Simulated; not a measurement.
# Be2O2, r2SCAN: a self-consistent calculation at fixed positions

Program: an electronic-structure code (development build), plane waves with its own PAW datasets. The cell is strained, with displaced atoms. It was generated, and needn't be a real material.

## Input

Lengths are in Å, energies in eV and positions fractional. Keys for the starting density, mixing and convergence are left out.

```yaml
crystal:
  lattice:
    - [1.355932, 2.332452, 0.01384]
    - [-1.346575, 2.32705, -0.025601]
    - [0.063967, -0.011012, 4.399955]
  atoms:
    - { symbol: Be, position: [0.361817, 0.304458, 0.992096] }
    - { symbol: Be, position: [0.716308, 0.6549, 0.509809] }
    - { symbol: O, position: [0.318072, 0.34218, 0.384095] }
    - { symbol: O, position: [0.665963, 0.654761, 0.89606] }
kpoints:
  mp_grid: { grid: [8, 8, 4], shift: [0.0, 0.5, 0.0] }
magnetization:
  spin_polarized: false
scf:
  occupations: { method: fermi_dirac }
  lower_state_search: "off"
hamiltonian:
  pseudopotentials: { kind: paw }
  xc: r2scan
basis:
  ecutwfc: 500
```

## Result

- Free energy: -1330.2459 eV per cell, -332.5615 eV per atom (its zero depends on the PAW datasets)
- Energy extrapolated to zero smearing: -1330.2459 eV per cell
- Valence electrons: 16
- k-points at the start of the run: 128
- Spin: not polarised

Electrons near each atom are the smooth valence density's integral over a sphere (radii in Å: Be 1.31, O 0.95). The spheres may overlap, only waves up to 11 Å⁻¹ are summed, and the values aren't ionic charges.

| Atom | Electrons |
|---|---|
| Be 1 | 4.59 |
| Be 2 | 4.37 |
| O 3 | 5.96 |
| O 4 | 5.99 |

Long-wave Fourier components of the smooth valence density, as the integral over the cell of the density times exp(-iG·r), in electrons:

| h k l | d, Å | Re | Im |
|---|---|---|---|
| 0 0 1 | 4.399 | 0.24 | -0.22 |
| 1 0 0 | 2.341 | -3.65 | -0.14 |
| 0 1 0 | 2.333 | -4.39 | -0.05 |
| 1 1 0 | 2.330 | -3.90 | -0.20 |
| 0 0 2 | 2.199 | 1.69 | 6.91 |
| 1 0 1 | 2.087 | -4.12 | 4.15 |
| 0 1 -1 | 2.085 | 3.40 | 3.93 |
| 1 1 -1 | 2.063 | -3.39 | -4.48 |
| 1 1 1 | 2.054 | 3.80 | -3.86 |
| 1 0 -1 | 2.048 | 3.25 | 4.32 |
| 0 1 1 | 2.038 | -3.46 | 3.96 |
| 0 1 -2 | 1.623 | -0.53 | 2.61 |
| 1 0 2 | 1.621 | -0.25 | -1.67 |
| 1 1 -2 | 1.603 | -0.46 | 1.71 |

This state isn't known to be the ground state.
